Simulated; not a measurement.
# GaCr2N, a composed functional: a self-consistent calculation at fixed positions

Program: an electronic-structure code (development build), plane waves with its own PAW datasets. The cell is a crystal's, with a point defect. It was generated, and needn't be a real material.

## Input

Lengths are in Å, energies in eV and positions fractional. Keys for the starting density, mixing and convergence are left out.

```yaml
crystal:
  lattice:
    - [3.910121, 0.059155, 0.052035]
    - [0.059155, 3.897155, -0.002994]
    - [0.052035, -0.002994, 3.91116]
  atoms:
    - { symbol: Ga, position: [0.996821, 0.007937, 0.007497] }
    - { symbol: Cr, position: [0.504295, 0.99155, 0.474492], spin: 3.0 }
    - { symbol: Cr, position: [0.469489, 0.48223, 0.969301], spin: 3.0 }
    - { symbol: "N", position: [0.500676, 0.52778, 0.496166] }
kpoints:
  mp_grid: { grid: [3, 3, 3], shift: [0, 0, 0] }
magnetization:
  spin_polarized: true
scf:
  occupations: { method: fermi_dirac }
hamiltonian:
  pseudopotentials: { kind: paw }
  xc:
    exchange: pbe
    correlation: pbe
    exx: { coeff: 0.151, omega: 0.173 }
basis:
  ecutwfc: 420
```

## Result

The hybrid ran on the mesh above. Its free energy and density were then corrected to a 5×5×5 mesh, by adding the change that a PBE run showed between the two meshes.

- Free energy: -10920.7066 eV per cell, -2730.1766 eV per atom (its zero depends on the PAW datasets)
- Valence electrons: 46
- k-points at the start of the run: 14
- Spin: collinear
- Total spin moment of the cell: about 5.2 μB

Electrons near each atom are the smooth valence density's integral over a sphere (radii in Å: Ga 1.40, Cr 1.40, N 1.02). The spheres may overlap, only waves up to 11 Å⁻¹ are summed, and the values aren't ionic charges. The spin moments are the program's own, from other spheres that don't overlap.

| Atom | Electrons | Spin moment, μB |
|---|---|---|
| Ga 1 | 12.04 | -0.19 |
| Cr 2 | 13.76 | 2.15 |
| Cr 3 | 13.69 | 2.26 |
| N 4 | 4.99 | -0.41 |

Long-wave Fourier components of the smooth valence density, as the integral over the cell of the density times exp(-iG·r), in electrons:

| h k l | d, Å | Re | Im |
|---|---|---|---|
| 0 0 1 | 3.910 | 6.24 | -0.23 |
| 1 0 0 | 3.908 | -15.1 | -1.55 |
| 0 1 0 | 3.896 | 6.40 | -0.45 |
| 1 1 0 | 2.802 | 11.4 | 1.56 |
| 1 0 1 | 2.802 | 12.4 | -2.38 |
| 0 1 -1 | 2.763 | -5.82 | 1.01 |
| 0 1 1 | 2.757 | -5.27 | -5.91 |
| 1 0 -1 | 2.728 | 11.4 | -1.12 |
| 1 -1 0 | 2.718 | 11.5 | 2.55 |
| 1 1 1 | 2.297 | 19.3 | 4.86 |
| 1 1 -1 | 2.259 | 20.0 | 0.47 |
| 1 -1 1 | 2.253 | 19.7 | 2.30 |
| 1 -1 -1 | 2.211 | 19.4 | -2.10 |
| 0 0 2 | 1.955 | 20.9 | 3.91 |

This state isn't known to be the ground state. The atoms' spin moments are those before the correction to the finer mesh. A hybrid can settle in a wrong state on a partly filled d or f shell, so these values are doubtful.
